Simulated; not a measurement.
# V2Na2O4, r2SCAN: a self-consistent calculation at fixed positions

Program: an electronic-structure code (development build), plane waves with its own PAW datasets. The cell is a known structure type with other elements put in, at an estimated volume. It was generated, and needn't be a real material.

## Input

Lengths are in Å, energies in eV and positions fractional. Keys for the starting density, mixing and convergence are left out.

```yaml
crystal:
  lattice:
    - [0.0, 5.17719, 0.0]
    - [-1.494526, 0.862868, 5.444178]
    - [1.494526, 0.862868, 5.444178]
  atoms:
    - { symbol: V, position: [0.25, 0.25, 0.25], spin: 2.0 }
    - { symbol: V, position: [0.75, 0.75, 0.75], spin: -2.0 }
    - { symbol: Na, position: [0.0, 0.0, 0.0] }
    - { symbol: Na, position: [0.5, 0.5, 0.5] }
    - { symbol: O, position: [0.3825, 0.8525, 0.8525] }
    - { symbol: O, position: [0.8825, 0.3525, 0.3525] }
    - { symbol: O, position: [0.1175, 0.6475, 0.6475] }
    - { symbol: O, position: [0.6175, 0.1475, 0.1475] }
kpoints:
  mp_grid: { grid: [4, 6, 6], shift: [0.0, 0.5, 0.5] }
magnetization:
  spin_polarized: true
scf:
  occupations: { method: fermi_dirac, width: 0.0254 }
hamiltonian:
  pseudopotentials: { kind: paw }
  xc: r2scan
basis:
  ecutwfc: 500
```

## Result

- Free energy: -11094.4677 eV per cell, -1386.8085 eV per atom (its zero depends on the PAW datasets)
- Energy extrapolated to zero smearing: -11094.4677 eV per cell
- Valence electrons: 68
- k-points at the start of the run: 45
- Spin: collinear
- Total spin moment of the cell: about 0.0 μB

Electrons near each atom are the smooth valence density's integral over a sphere (radii in Å: V 1.40, Na 1.40, O 0.95). The spheres may overlap, only waves up to 11 Å⁻¹ are summed, and the values aren't ionic charges. The spin moments are the program's own, from other spheres that don't overlap.

| Atom | Electrons | Spin moment, μB |
|---|---|---|
| V 1 | 12.63 | 1.48 |
| V 2 | 12.63 | -1.48 |
| Na 3 | 8.53 | 0.00 |
| Na 4 | 8.53 | 0.00 |
| O 5 | 5.76 | -0.01 |
| O 6 | 5.76 | 0.01 |
| O 7 | 5.76 | -0.01 |
| O 8 | 5.76 | 0.01 |

Long-wave Fourier components of the smooth valence density, as its integral over the cell times exp(-iG·r), in electrons:

| h k l | d, Å | Re | Im |
|---|---|---|---|
| 0 1 1 | 5.444 | -12.3 | 0.00 |
| 0 2 2 | 2.722 | 13.8 | 0.00 |
| 1 0 1 | 2.557 | -0.63 | 0.00 |
| 1 1 0 | 2.557 | -0.63 | 0.00 |
| 2 0 0 | 2.557 | -0.56 | 0.00 |
| 2 1 1 | 2.468 | 11.1 | 0.00 |
| 1 0 -1 | 2.468 | 11.1 | 0.00 |
| 1 -1 0 | 2.468 | 11.1 | 0.00 |
| 1 1 2 | 2.186 | 36.8 | 0.00 |
| 1 2 1 | 2.186 | 36.8 | 0.00 |
| 2 -1 -1 | 2.186 | 36.6 | 0.00 |
| 2 2 2 | 2.029 | 4.63 | 0.00 |
| 1 -2 -1 | 2.029 | 4.64 | 0.00 |
| 1 -1 -2 | 2.029 | 4.64 | 0.00 |

This state isn't known to be the ground state.
